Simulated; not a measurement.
# Rh6Cu2, r2SCAN with spin-orbit coupling: a self-consistent calculation at fixed positions

Program: an electronic-structure code (development build), plane waves with its own PAW datasets. The cell is a known structure type with other elements put in, then strained and with its atoms displaced. It was generated, and needn't be a real material.

## Input

Lengths are in Å, energies in eV and positions fractional. Keys for the starting density, mixing and convergence are left out.

```yaml
crystal:
  lattice:
    - [-0.233392, -0.124857, 5.464345]
    - [4.501988, -3.42263, 2.615436]
    - [4.593074, 3.221666, -2.991291]
  atoms:
    - { symbol: Rh, position: [0.526302, 0.965618, 0.475867] }
    - { symbol: Rh, position: [0.041334, 0.985584, 0.520581] }
    - { symbol: Rh, position: [0.503585, 0.446901, 0.998457] }
    - { symbol: Rh, position: [0.990075, 0.499627, 0.963467] }
    - { symbol: Cu, position: [0.471786, 0.036266, 0.995902] }
    - { symbol: Rh, position: [0.536853, 0.488238, 0.550559] }
    - { symbol: Rh, position: [0.014972, 0.492836, 0.524007] }
    - { symbol: Cu, position: [0.979146, 0.028511, 0.975871] }
kpoints:
  mp_grid: { grid: [5, 4, 4], shift: [0.0, 0.0, 0.5] }
magnetization:
  noncollinear: true
  spin_orbit: true
scf:
  occupations: { method: fermi_dirac, width: 0.1301 }
hamiltonian:
  pseudopotentials: { kind: paw_fr }
  xc: r2scan
basis:
  ecutwfc: 500
```

## Result

- Free energy: -51700.3554 eV per cell, -6462.5444 eV per atom (its zero depends on the PAW datasets)
- Energy extrapolated to zero smearing: -51699.8579 eV per cell
- Valence electrons: 140
- k-points at the start of the run: 40
- Spin: spinor wavefunctions, with every site's spin moment under 0.01 μB

Electrons near each atom are the smooth valence density's integral over a sphere (radii in Å: Rh 1.40, Cu 1.40). The spheres may overlap, only waves up to 11 Å⁻¹ are summed, and the values aren't ionic charges.

| Atom | Electrons |
|---|---|
| Rh 1 | 15.80 |
| Rh 2 | 15.79 |
| Rh 3 | 15.90 |
| Rh 4 | 15.91 |
| Cu 5 | 18.15 |
| Rh 6 | 15.88 |
| Rh 7 | 15.85 |
| Cu 8 | 18.09 |

Long-wave Fourier components of the smooth valence density, as its integral over the cell times exp(-iG·r), in electrons:

| h k l | d, Å | Re | Im |
|---|---|---|---|
| 0 1 0 | 5.408 | 5.27 | -9.11 |
| 0 0 1 | 5.173 | 6.21 | 12.8 |
| 1 0 -1 | 4.854 | -0.64 | -6.97 |
| 0 1 1 | 4.532 | 7.31 | -20.8 |
| 1 1 0 | 4.501 | -0.95 | -1.14 |
| 1 1 -1 | 4.278 | -0.64 | 2.58 |
| 1 0 0 | 4.082 | 0.13 | 0.92 |
| 0 1 -1 | 3.255 | 6.17 | -6.40 |
| 1 -1 -1 | 3.185 | -0.97 | -8.55 |
| 1 0 -2 | 3.169 | 0.90 | -5.36 |
| 1 2 0 | 3.056 | 2.75 | -7.92 |
| 1 1 1 | 2.901 | 1.02 | 9.93 |
| 0 2 1 | 2.791 | 5.85 | -3.83 |
| 1 -1 -2 | 2.743 | 2.74 | 2.42 |

A later search on this cell and these settings reached a lower state, so the state above isn't the ground state.
